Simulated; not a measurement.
# S8Y4K2Cu2, PBE +U: a self-consistent calculation at fixed positions

Program: an electronic-structure code (development build), plane waves with its own PAW datasets. The cell is disordered. It was generated, and needn't be a real material.

## Input

Lengths are in Å, energies in eV and positions fractional. Keys for the starting density, mixing and convergence are left out.

```yaml
crystal:
  lattice:
    - [7.030287, 0.629933, 0.190168]
    - [-0.759966, 7.165224, -0.197252]
    - [-0.566564, 1.673565, 7.395472]
  atoms:
    - { symbol: S, position: [0.241093, 0.417848, 0.99817] }
    - { symbol: S, position: [0.851933, 0.689668, 0.407668] }
    - { symbol: S, position: [0.436321, 0.266568, 0.524149] }
    - { symbol: S, position: [0.529411, 0.276191, 0.106172] }
    - { symbol: "Y", position: [0.194269, 0.69962, 0.211831] }
    - { symbol: "Y", position: [0.102576, 0.131612, 0.36843] }
    - { symbol: "Y", position: [0.351052, 0.046481, 0.872407] }
    - { symbol: "Y", position: [0.528546, 0.918389, 0.430925] }
    - { symbol: S, position: [0.57068, 0.721958, 0.794044] }
    - { symbol: S, position: [0.89742, 0.439496, 0.15057] }
    - { symbol: K, position: [0.801712, 0.982408, 0.061429] }
    - { symbol: K, position: [0.998496, 0.747831, 0.757465] }
    - { symbol: S, position: [0.945756, 0.348558, 0.878668] }
    - { symbol: S, position: [0.905293, 0.147715, 0.684888] }
    - { symbol: Cu, position: [0.32086, 0.559762, 0.602825], spin: 1.0 }
    - { symbol: Cu, position: [0.685667, 0.4588, 0.648989], spin: 1.0 }
kpoints:
  mp_grid: { grid: [3, 3, 3], shift: [0.5, 0.0, 0.0] }
magnetization:
  spin_polarized: true
scf:
  occupations: { method: fermi_dirac }
hamiltonian:
  pseudopotentials: { kind: paw }
  xc: pbe
  hubbard:
    projectors: all-electron-ortho-atomic
    sites: [{ species: Cu, l: d, u_eff: 3.85 }]
basis:
  ecutwfc: 420
```

## Result

- Free energy: -38943.2986 eV per cell, -2433.9562 eV per atom (its zero depends on the PAW datasets)
- Energy extrapolated to zero smearing: -38943.1723 eV per cell
- Valence electrons: 148
- k-points at the start of the run: 14
- Spin: collinear
- Total spin moment of the cell: about 0.8 μB

Electrons near each atom are the smooth valence density's integral over a sphere (radii in Å: S 1.32, Y 1.40, K 1.40, Cu 1.40). The spheres may overlap, only waves up to 11 Å⁻¹ are summed, and the values aren't ionic charges. The spin moments are the program's own, from other spheres that don't overlap.

| Atom | Electrons | Spin moment, μB |
|---|---|---|
| S 1 | 5.31 | -0.01 |
| S 2 | 5.27 | 0.00 |
| S 3 | 5.32 | 0.00 |
| S 4 | 5.20 | -0.02 |
| Y 5 | 8.83 | 0.12 |
| Y 6 | 8.72 | 0.00 |
| Y 7 | 8.72 | 0.12 |
| Y 8 | 8.79 | 0.05 |
| S 9 | 5.24 | 0.00 |
| S 10 | 5.26 | -0.01 |
| K 11 | 7.96 | 0.01 |
| K 12 | 7.98 | 0.01 |
| S 13 | 5.44 | 0.00 |
| S 14 | 5.33 | -0.01 |
| Cu 15 | 18.29 | 0.00 |
| Cu 16 | 18.34 | 0.00 |

Long-wave Fourier components of the smooth valence density, as the integral over the cell of the density times exp(-iG·r), in electrons:

| h k l | d, Å | Re | Im |
|---|---|---|---|
| 0 0 1 | 7.447 | -17.6 | 21.1 |
| 0 1 0 | 7.062 | -19.7 | 1.49 |
| 1 0 0 | 7.058 | -6.37 | -4.20 |
| 0 1 1 | 5.727 | 15.3 | -27.2 |
| 1 0 -1 | 5.189 | 20.6 | 13.1 |
| 1 0 1 | 5.059 | 6.68 | -9.05 |
| 1 -1 0 | 5.021 | -1.13 | -0.70 |
| 1 1 0 | 4.963 | 10.5 | 1.06 |
| 0 1 -1 | 4.679 | 15.8 | 13.4 |
| 1 -1 -1 | 4.512 | -15.1 | -7.89 |
| 1 1 1 | 4.385 | -3.90 | 18.4 |
| 1 1 -1 | 3.915 | -18.9 | -6.00 |
| 1 -1 1 | 3.885 | -2.44 | 5.12 |
| 0 0 2 | 3.724 | -1.46 | -21.0 |

This state isn't known to be the ground state.
